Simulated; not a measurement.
# Pt8Yb4, r2SCAN: a self-consistent calculation at fixed positions

Program: an electronic-structure code (development build), plane waves with its own PAW datasets. The cell matches entry 2310949 of the Crystallography Open Database, at 0.988 times its volume per atom.

## Input

Lengths are in Å, energies in eV and positions fractional. Keys for the starting density, mixing and convergence are left out.

```yaml
crystal:
  lattice:
    - [3.67587862, 3.67587862, 7.35175724]
    - [7.35175724, 3.67587862, 3.67587862]
    - [3.67587862, 7.35175724, 3.67587862]
  atoms:
    - { symbol: Pt, position: [0.3125, 0.3125, 0.3125] }
    - { symbol: Pt, position: [0.8125, 0.8125, 0.8125] }
    - { symbol: Pt, position: [0.0625, 0.5625, 0.0625] }
    - { symbol: Pt, position: [0.5625, 0.0625, 0.5625] }
    - { symbol: Pt, position: [0.0625, 0.5625, 0.5625] }
    - { symbol: Pt, position: [0.5625, 0.0625, 0.0625] }
    - { symbol: Pt, position: [0.0625, 0.0625, 0.5625] }
    - { symbol: Pt, position: [0.5625, 0.5625, 0.0625] }
    - { symbol: Yb, position: [0.0, 0.0, 0.0] }
    - { symbol: Yb, position: [0.5, 0.5, 0.5] }
    - { symbol: Yb, position: [0.125, 0.125, 0.125] }
    - { symbol: Yb, position: [0.625, 0.625, 0.625] }
kpoints:
  mp_grid: { grid: [4, 4, 4], shift: [0.0, 0.0, 0.0] }
magnetization:
  spin_polarized: true
scf:
  occupations: { method: fermi_dirac, width: 0.0318 }
hamiltonian:
  pseudopotentials: { kind: paw }
  xc: r2scan
basis:
  ecutwfc: 500
```

## Result

- Free energy: -155529.8555 eV per cell, -12960.8213 eV per atom (its zero depends on the PAW datasets)
- Energy extrapolated to zero smearing: -155529.8399 eV per cell
- Valence electrons: 240
- k-points at the start of the run: 13
- Spin: collinear, with every site's spin moment under 0.01 μB

Electrons near each atom are the smooth valence density's integral over a sphere (radii in Å: Pt 1.40, Yb 1.40). The spheres may overlap, only waves up to 11 Å⁻¹ are summed, and the values aren't ionic charges.

| Atom | Electrons |
|---|---|
| Pt 1 | 17.44 |
| Pt 2 | 17.44 |
| Pt 3 | 17.44 |
| Pt 4 | 17.44 |
| Pt 5 | 17.44 |
| Pt 6 | 17.44 |
| Pt 7 | 17.44 |
| Pt 8 | 17.44 |
| Yb 9 | 22.23 |
| Yb 10 | 22.23 |
| Yb 11 | 22.23 |
| Yb 12 | 22.23 |

Long-wave Fourier components of the smooth valence density, as its integral over the cell times exp(-iG·r), in electrons:

| h k l | d, Å | Re | Im |
|---|---|---|---|
| 2 2 2 | 4.245 | -0.43 | -0.43 |
| 1 1 0 | 4.245 | -0.41 | 0.41 |
| 0 1 1 | 4.245 | -0.41 | 0.41 |
| 1 0 1 | 4.245 | -0.41 | 0.41 |
| 1 2 1 | 3.676 | 0.00 | 0.02 |
| 1 1 2 | 3.676 | 0.00 | 0.02 |
| 2 1 1 | 3.676 | 0.00 | 0.02 |
| 2 3 3 | 2.599 | 59.6 | 0.00 |
| 3 2 3 | 2.599 | 59.6 | 0.00 |
| 0 1 -1 | 2.599 | 59.6 | 0.00 |
| 1 0 -1 | 2.599 | 59.6 | 0.00 |
| 1 -1 0 | 2.599 | 59.6 | 0.00 |
| 3 3 2 | 2.599 | 59.6 | 0.00 |
| 2 3 1 | 2.217 | 47.8 | 47.8 |

This state isn't known to be the ground state.
